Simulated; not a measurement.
# Ta2Sb2Mn2, r2SCAN: a self-consistent calculation at fixed positions

Program: an electronic-structure code (development build), plane waves with its own PAW datasets. The cell is a known structure type with other elements put in, at an estimated volume. It was generated, and needn't be a real material.

## Input

Lengths are in Å, energies in eV and positions fractional. Keys for the starting density, mixing and convergence are left out.

```yaml
crystal:
  lattice:
    - [4.169354, 0.0, 0.0]
    - [0.0, 4.169354, 0.0]
    - [0.0, 0.0, 7.314608]
  atoms:
    - { symbol: Ta, position: [0.0, 0.5, 0.656] }
    - { symbol: Ta, position: [0.5, 0.0, 0.344] }
    - { symbol: Sb, position: [0.0, 0.5, 0.196] }
    - { symbol: Sb, position: [0.5, 0.0, 0.804] }
    - { symbol: Mn, position: [0.0, 0.0, 0.0] }
    - { symbol: Mn, position: [0.5, 0.5, 0.0] }
kpoints:
  mp_grid: { grid: [4, 4, 3], shift: [0.0, 0.0, 0.5] }
magnetization:
  spin_polarized: false
scf:
  occupations: { method: fermi_dirac }
  lower_state_search: "off"
hamiltonian:
  pseudopotentials: { kind: paw }
  xc: r2scan
basis:
  ecutwfc: 500
```

## Result

- Free energy: -40689.0418 eV per cell, -6781.5070 eV per atom (its zero depends on the PAW datasets)
- Energy extrapolated to zero smearing: -40688.8884 eV per cell
- Valence electrons: 86
- k-points at the start of the run: 12
- Spin: not polarised

Electrons near each atom are the smooth valence density's integral over a sphere (radii in Å: Ta 1.40, Sb 1.40, Mn 1.40). The spheres may overlap, only waves up to 11 Å⁻¹ are summed, and the values aren't ionic charges.

| Atom | Electrons |
|---|---|
| Ta 1 | 10.64 |
| Ta 2 | 10.64 |
| Sb 3 | 13.36 |
| Sb 4 | 13.36 |
| Mn 5 | 14.72 |
| Mn 6 | 14.72 |

Long-wave Fourier components of the smooth valence density, as its integral over the cell times exp(-iG·r), in electrons:

| h k l | d, Å | Re | Im |
|---|---|---|---|
| 0 0 1 | 7.315 | 24.4 | 0.00 |
| 0 0 2 | 3.657 | 1.40 | 0.00 |
| 0 1 1 | 3.622 | 0.00 | 6.19 |
| 0 1 -1 | 3.622 | 0.00 | -6.19 |
| 1 0 1 | 3.622 | 0.00 | -6.19 |
| 1 0 -1 | 3.622 | 0.00 | 6.19 |
| 1 1 0 | 2.948 | -9.35 | 0.00 |
| 1 -1 0 | 2.948 | -9.35 | 0.00 |
| 0 1 2 | 2.749 | 0.00 | 20.9 |
| 0 1 -2 | 2.749 | 0.00 | -20.9 |
| 1 0 2 | 2.749 | 0.00 | -20.9 |
| 1 0 -2 | 2.749 | 0.00 | 20.9 |
| 1 1 1 | 2.734 | 20.4 | 0.00 |
| 1 1 -1 | 2.734 | 20.4 | 0.00 |

This state isn't known to be the ground state.
